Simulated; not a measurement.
# CoBr2, PBE: a self-consistent calculation at fixed positions

Program: an electronic-structure code (development build), plane waves with its own PAW datasets. The cell is strained, with displaced atoms. It was generated, and needn't be a real material.

## Input

Lengths are in Å, energies in eV and positions fractional. Keys for the starting density, mixing and convergence are left out.

```yaml
crystal:
  lattice:
    - [1.813646, 3.230235, -0.063146]
    - [-1.890594, 3.274661, -0.059424]
    - [-0.006159, -0.117102, 6.207254]
  atoms:
    - { symbol: Co, position: [0.014919, 0.9457, 0.960166] }
    - { symbol: Br, position: [0.307779, 0.39042, 0.196585] }
    - { symbol: Br, position: [0.696296, 0.632739, 0.71875] }
kpoints:
  mp_grid: { grid: [6, 6, 3], shift: [0.5, 0.0, 0.0] }
magnetization:
  spin_polarized: false
scf:
  occupations: { method: fermi_dirac }
  lower_state_search: "off"
hamiltonian:
  pseudopotentials: { kind: paw }
  xc: pbe
basis:
  ecutwfc: 420
```

## Result

- Free energy: -10692.6335 eV per cell, -3564.2112 eV per atom (its zero depends on the PAW datasets)
- Energy extrapolated to zero smearing: -10692.5415 eV per cell
- Valence electrons: 31
- k-points at the start of the run: 54
- Spin: not polarised

Electrons near each atom are the smooth valence density's integral over a sphere (radii in Å: Co 1.39, Br 1.40). The spheres may overlap, only waves up to 11 Å⁻¹ are summed, and the values aren't ionic charges.

| Atom | Electrons |
|---|---|
| Co 1 | 16.29 |
| Br 2 | 6.06 |
| Br 3 | 6.03 |

Long-wave Fourier components of the smooth valence density, as the integral over the cell of the density times exp(-iG·r), in electrons:

| h k l | d, Å | Re | Im |
|---|---|---|---|
| 0 0 1 | 6.204 | 15.9 | 4.08 |
| 0 1 0 | 3.251 | 7.57 | 4.72 |
| 1 1 0 | 3.250 | 10.0 | 3.42 |
| 1 0 0 | 3.185 | 10.7 | -1.19 |
| 0 0 2 | 3.102 | 6.10 | 3.12 |
| 1 1 -1 | 2.925 | 7.62 | 1.77 |
| 0 1 -1 | 2.900 | 15.4 | 0.02 |
| 0 1 1 | 2.861 | 6.39 | 6.14 |
| 1 0 -1 | 2.858 | 16.0 | -5.40 |
| 1 1 1 | 2.835 | 15.1 | 6.62 |
| 1 0 1 | 2.810 | 7.37 | 0.68 |
| 1 1 -2 | 2.288 | 10.9 | -3.05 |
| 0 1 -2 | 2.263 | 12.2 | -2.85 |
| 1 0 -2 | 2.246 | 9.76 | -6.52 |

This state isn't known to be the ground state. Spin polarisation was switched off, and a magnetic state may lie much lower.
